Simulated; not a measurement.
# Cl2F2Ba2Zn4Te4, PBE: a self-consistent calculation at fixed positions

Program: an electronic-structure code (development build), plane waves with its own PAW datasets. The cell is a stack of two films. It was generated, and needn't be a real material.

## Input

Lengths are in Å, energies in eV and positions fractional. Keys for the starting density, mixing and convergence are left out.

```yaml
crystal:
  lattice:
    - [4.454623, -0.006168, -0.015961]
    - [0.006168, -4.441741, -0.054107]
    - [-0.073535, 0.249288, 20.771936]
  atoms:
    - { symbol: Cl, position: [0.692185, 0.477534, 0.208487] }
    - { symbol: Cl, position: [0.172647, 0.994742, 0.091299] }
    - { symbol: F, position: [0.623998, 0.947616, 0.333316] }
    - { symbol: F, position: [0.126528, 0.457337, 0.336254] }
    - { symbol: Ba, position: [0.63015, 0.422449, 0.039886] }
    - { symbol: Ba, position: [0.104787, 0.922671, 0.25372] }
    - { symbol: Zn, position: [0.700168, 0.744117, 0.505605] }
    - { symbol: Zn, position: [0.196217, 0.215508, 0.639918] }
    - { symbol: Zn, position: [0.759082, 0.769606, 0.780127] }
    - { symbol: Zn, position: [0.250661, 0.216023, 0.939004] }
    - { symbol: Te, position: [0.243262, 0.730714, 0.418993] }
    - { symbol: Te, position: [0.785353, 0.256, 0.565841] }
    - { symbol: Te, position: [0.242757, 0.739343, 0.704568] }
    - { symbol: Te, position: [0.727551, 0.209831, 0.860936] }
kpoints:
  mp_grid: { grid: [4, 4, 1], shift: [0.0, 0.5, 0.5] }
magnetization:
  spin_polarized: false
scf:
  occupations: { method: fermi_dirac }
  lower_state_search: "off"
hamiltonian:
  pseudopotentials: { kind: paw }
  xc: pbe
basis:
  ecutwfc: 420
```

## Result

- Free energy: -56880.5084 eV per cell, -4062.8935 eV per atom (its zero depends on the PAW datasets)
- Energy extrapolated to zero smearing: -56880.4401 eV per cell
- Valence electrons: 160
- k-points at the start of the run: 8
- Spin: not polarised

Electrons near each atom are the smooth valence density's integral over a sphere (radii in Å: Cl 1.28, F 0.96, Ba 1.40, Zn 1.40, Te 1.40). The spheres may overlap, only waves up to 11 Å⁻¹ are summed, and the values aren't ionic charges.

| Atom | Electrons |
|---|---|
| Cl 1 | 6.24 |
| Cl 2 | 6.22 |
| F 3 | 6.63 |
| F 4 | 6.65 |
| Ba 5 | 7.37 |
| Ba 6 | 7.33 |
| Zn 7 | 11.19 |
| Zn 8 | 11.35 |
| Zn 9 | 11.10 |
| Zn 10 | 11.19 |
| Te 11 | 13.91 |
| Te 12 | 14.26 |
| Te 13 | 14.20 |
| Te 14 | 14.17 |

Long-wave Fourier components of the smooth valence density, as its integral over the cell times exp(-iG·r), in electrons:

| h k l | d, Å | Re | Im |
|---|---|---|---|
| 0 0 1 | 20.767 | -19.1 | 17.0 |
| 0 0 2 | 10.383 | -1.12 | 7.61 |
| 0 0 3 | 6.922 | 4.90 | 4.74 |
| 0 0 4 | 5.192 | -2.97 | -4.95 |
| 1 0 0 | 4.455 | 3.92 | 0.68 |
| 0 1 0 | 4.441 | 5.42 | 0.01 |
| 0 1 -1 | 4.364 | -7.78 | -28.1 |
| 1 0 -1 | 4.362 | 2.04 | 1.25 |
| 1 0 1 | 4.349 | -12.8 | 1.44 |
| 0 1 1 | 4.321 | 14.0 | -20.0 |
| 0 0 5 | 4.153 | -6.90 | -0.34 |
| 0 1 -2 | 4.119 | 4.08 | -21.3 |
| 1 0 -2 | 4.104 | -2.56 | 10.4 |
| 1 0 2 | 4.083 | -11.2 | -0.66 |

This state isn't known to be the ground state.
